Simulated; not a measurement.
# Au3RbSe2, BLYP: a self-consistent calculation at fixed positions

Program: an electronic-structure code (development build), plane waves with its own PAW datasets. The cell is strained, with displaced atoms. It was generated, and needn't be a real material.

## Input

Lengths are in Å, energies in eV and positions fractional. Keys for the starting density, mixing and convergence are left out.

```yaml
crystal:
  lattice:
    - [6.327129, -0.01362, 0.160556]
    - [-3.17536, 5.360256, -0.153822]
    - [0.137229, -0.072583, 5.316045]
  atoms:
    - { symbol: Au, position: [0.501926, 0.003043, 0.993405] }
    - { symbol: Au, position: [0.013101, 0.505137, 0.990975] }
    - { symbol: Au, position: [0.496152, 0.502073, 0.986038] }
    - { symbol: Rb, position: [0.988135, 0.01238, 0.483888] }
    - { symbol: Se, position: [0.673066, 0.329771, 0.358839] }
    - { symbol: Se, position: [0.351878, 0.67892, 0.664422] }
kpoints:
  mp_grid: { grid: [4, 4, 4], shift: [0.0, 0.0, 0.5] }
magnetization:
  spin_polarized: false
scf:
  occupations: { method: fermi_dirac }
  lower_state_search: "off"
hamiltonian:
  pseudopotentials: { kind: paw }
  xc: blyp
basis:
  ecutwfc: 420
```

## Result

- Free energy: -53770.9580 eV per cell, -8961.8263 eV per atom (its zero depends on the PAW datasets)
- Energy extrapolated to zero smearing: -53770.9579 eV per cell
- Valence electrons: 98
- k-points at the start of the run: 32
- Spin: not polarised

Electrons near each atom are the smooth valence density's integral over a sphere (radii in Å: Au 1.40, Rb 1.40, Se 1.40). The spheres may overlap, only waves up to 11 Å⁻¹ are summed, and the values aren't ionic charges.

| Atom | Electrons |
|---|---|
| Au 1 | 17.84 |
| Au 2 | 17.79 |
| Au 3 | 17.73 |
| Rb 4 | 7.44 |
| Se 5 | 14.92 |
| Se 6 | 15.12 |

Long-wave Fourier components of the smooth valence density, as the integral over the cell of the density times exp(-iG·r), in electrons:

| h k l | d, Å | Re | Im |
|---|---|---|---|
| 1 -1 0 | 5.451 | -23.9 | 3.04 |
| 1 0 0 | 5.435 | -24.5 | 0.18 |
| 0 1 0 | 5.352 | -22.3 | 0.22 |
| 0 0 1 | 5.309 | 25.6 | 3.45 |
| 1 -1 1 | 3.918 | -29.7 | 0.93 |
| 1 0 1 | 3.856 | 5.33 | -7.06 |
| 0 1 -1 | 3.822 | 5.41 | 3.89 |
| 1 0 -1 | 3.742 | -28.6 | -0.15 |
| 0 1 1 | 3.719 | -30.2 | 0.00 |
| 1 -1 -1 | 3.698 | 5.52 | 1.51 |
| 2 -1 0 | 3.160 | 14.3 | -1.09 |
| 1 -2 0 | 3.111 | 14.2 | -0.68 |
| 1 1 0 | 3.103 | 14.2 | -0.45 |
| 2 -1 1 | 2.779 | -25.5 | 0.65 |

This state isn't known to be the ground state.
